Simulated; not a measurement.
# Ga6Ca3Al6, a composed functional: a self-consistent calculation at fixed positions

Program: an electronic-structure code (development build), plane waves with its own PAW datasets. The cell is a slab in vacuum. It was generated, and needn't be a real material.

## Input

Lengths are in Å, energies in eV and positions fractional. Keys for the starting density, mixing and convergence are left out.

```yaml
crystal:
  lattice:
    - [6.027245, 0.0, 0.0]
    - [0.005536, -6.252314, 0.0]
    - [0.0, 0.0, 19.273776]
  atoms:
    - { symbol: Ga, position: [0.954587, 0.427204, 0.122074] }
    - { symbol: Ga, position: [0.448488, 0.666771, 0.261539] }
    - { symbol: Ga, position: [0.959069, 0.90215, 0.401329] }
    - { symbol: Ga, position: [0.430865, 0.858029, 0.047789] }
    - { symbol: Ga, position: [0.958527, 0.090574, 0.188472] }
    - { symbol: Ga, position: [0.444483, 0.340696, 0.324326] }
    - { symbol: Ca, position: [0.949972, 0.022819, 0.015917] }
    - { symbol: Ca, position: [0.459044, 0.261836, 0.154656] }
    - { symbol: Ca, position: [0.932052, 0.503658, 0.290227] }
    - { symbol: Al, position: [0.688802, 0.513626, 0.014585] }
    - { symbol: Al, position: [0.186174, 0.755431, 0.151751] }
    - { symbol: Al, position: [0.701686, 0.998601, 0.292511] }
    - { symbol: Al, position: [0.195869, 0.516851, 0.017515] }
    - { symbol: Al, position: [0.698187, 0.763965, 0.153042] }
    - { symbol: Al, position: [0.184578, 0.006619, 0.290999] }
kpoints:
  mp_grid: { grid: [3, 3, 1], shift: [0.0, 0.5, 0.0] }
magnetization:
  spin_polarized: false
scf:
  occupations: { method: cold, width: 0.1694 }
  lower_state_search: "off"
hamiltonian:
  pseudopotentials: { kind: paw }
  xc: { exchange: { b88: 0.77, rpw86: 0.23 }, correlation: pbesol }
basis:
  ecutwfc: 420
```

## Result

- Free energy: -31567.9380 eV per cell, -2104.5292 eV per atom (its zero depends on the PAW datasets)
- Energy extrapolated to zero smearing: -31567.9598 eV per cell
- Valence electrons: 126
- k-points at the start of the run: 5
- Spin: not polarised

Electrons near each atom are the smooth valence density's integral over a sphere (radii in Å: Ga 1.40, Ca 1.40, Al 1.40). The spheres may overlap, only waves up to 11 Å⁻¹ are summed, and the values aren't ionic charges.

| Atom | Electrons |
|---|---|
| Ga 1 | 12.30 |
| Ga 2 | 12.23 |
| Ga 3 | 11.76 |
| Ga 4 | 12.08 |
| Ga 5 | 12.34 |
| Ga 6 | 12.01 |
| Ca 7 | 8.35 |
| Ca 8 | 8.44 |
| Ca 9 | 8.43 |
| Al 10 | 1.84 |
| Al 11 | 2.13 |
| Al 12 | 2.06 |
| Al 13 | 1.92 |
| Al 14 | 2.06 |
| Al 15 | 2.10 |

Long-wave Fourier components of the smooth valence density, as its integral over the cell times exp(-iG·r), in electrons:

| h k l | d, Å | Re | Im |
|---|---|---|---|
| 0 0 1 | 19.274 | 29.6 | -85.9 |
| 0 0 2 | 9.637 | -17.4 | -14.0 |
| 0 0 3 | 6.425 | 14.7 | -8.87 |
| 0 1 0 | 6.252 | 3.58 | -0.14 |
| 1 0 0 | 6.027 | 8.54 | 0.53 |
| 0 1 1 | 5.947 | -1.53 | 3.44 |
| 0 1 -1 | 5.947 | 8.51 | -8.14 |
| 1 0 1 | 5.753 | 0.06 | -3.66 |
| 1 0 -1 | 5.753 | 0.11 | 1.45 |
| 0 1 2 | 5.245 | 10.4 | 10.3 |
| 0 1 -2 | 5.245 | 27.4 | 10.5 |
| 1 0 2 | 5.110 | 8.41 | -2.76 |
| 1 0 -2 | 5.110 | 7.43 | 4.72 |
| 0 0 4 | 4.818 | -0.47 | -13.5 |

This state isn't known to be the ground state.
